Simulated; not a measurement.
# Sr2B4Ir4, r2SCAN: a self-consistent calculation at fixed positions

Program: an electronic-structure code (development build), plane waves with its own PAW datasets. The cell is strained, with displaced atoms. It was generated, and needn't be a real material.

## Input

Lengths are in Å, energies in eV and positions fractional. Keys for the starting density, mixing and convergence are left out.

```yaml
crystal:
  lattice:
    - [0.02985, 4.828207, 3.01559]
    - [-0.005775, -4.836496, 3.028524]
    - [5.325572, 0.024455, -3.000641]
  atoms:
    - { symbol: Sr, position: [0.984532, 0.952918, 0.961577] }
    - { symbol: Sr, position: [0.759227, 0.292828, 0.498101] }
    - { symbol: B, position: [0.373721, 0.750797, 0.0938] }
    - { symbol: B, position: [0.691997, 0.305663, 0.974519] }
    - { symbol: B, position: [0.469438, 0.580964, 0.500001] }
    - { symbol: B, position: [0.087872, 0.958012, 0.508834] }
    - { symbol: Ir, position: [0.419342, 0.386088, 0.784545] }
    - { symbol: Ir, position: [0.629962, 0.575344, 0.240333] }
    - { symbol: Ir, position: [0.436916, 0.890913, 0.808216] }
    - { symbol: Ir, position: [0.086964, 0.586095, 0.185966] }
kpoints:
  mp_grid: { grid: [4, 4, 4], shift: [0.5, 0.0, 0.0] }
magnetization:
  spin_polarized: false
scf:
  occupations: { method: fermi_dirac, width: 0.0873 }
  lower_state_search: "off"
hamiltonian:
  pseudopotentials: { kind: paw }
  xc: r2scan
basis:
  ecutwfc: 500
```

## Result

- Free energy: -55533.1074 eV per cell, -5553.3107 eV per atom (its zero depends on the PAW datasets)
- Energy extrapolated to zero smearing: -55533.0807 eV per cell
- Valence electrons: 100
- k-points at the start of the run: 32
- Spin: not polarised

Electrons near each atom are the smooth valence density's integral over a sphere (radii in Å: Sr 1.40, B 1.15, Ir 1.40). The spheres may overlap, only waves up to 11 Å⁻¹ are summed, and the values aren't ionic charges.

| Atom | Electrons |
|---|---|
| Sr 1 | 8.19 |
| Sr 2 | 8.18 |
| B 3 | 3.38 |
| B 4 | 3.90 |
| B 5 | 2.81 |
| B 6 | 2.58 |
| Ir 7 | 16.43 |
| Ir 8 | 16.53 |
| Ir 9 | 16.30 |
| Ir 10 | 16.59 |

Long-wave Fourier components of the smooth valence density, as its integral over the cell times exp(-iG·r), in electrons:

| h k l | d, Å | Re | Im |
|---|---|---|---|
| 0 0 1 | 5.337 | 14.0 | 0.81 |
| 1 -1 0 | 4.832 | -0.61 | -6.48 |
| 1 0 0 | 4.635 | -17.3 | -2.38 |
| 0 1 0 | 4.629 | -19.0 | 9.79 |
| 0 1 -1 | 4.619 | -10.5 | -12.9 |
| 1 0 -1 | 4.596 | -11.8 | 12.6 |
| 1 -1 1 | 3.596 | -3.06 | 3.04 |
| 1 -1 -1 | 3.569 | 3.76 | -1.78 |
| 1 1 -1 | 3.022 | 0.16 | 3.87 |
| 1 0 1 | 2.936 | 10.8 | -22.9 |
| 0 1 1 | 2.928 | 12.4 | 24.8 |
| 0 1 -2 | 2.920 | 13.8 | -20.2 |
| 1 0 -2 | 2.907 | 18.5 | 20.3 |
| 1 -2 1 | 2.752 | -7.26 | 2.26 |

This state isn't known to be the ground state.
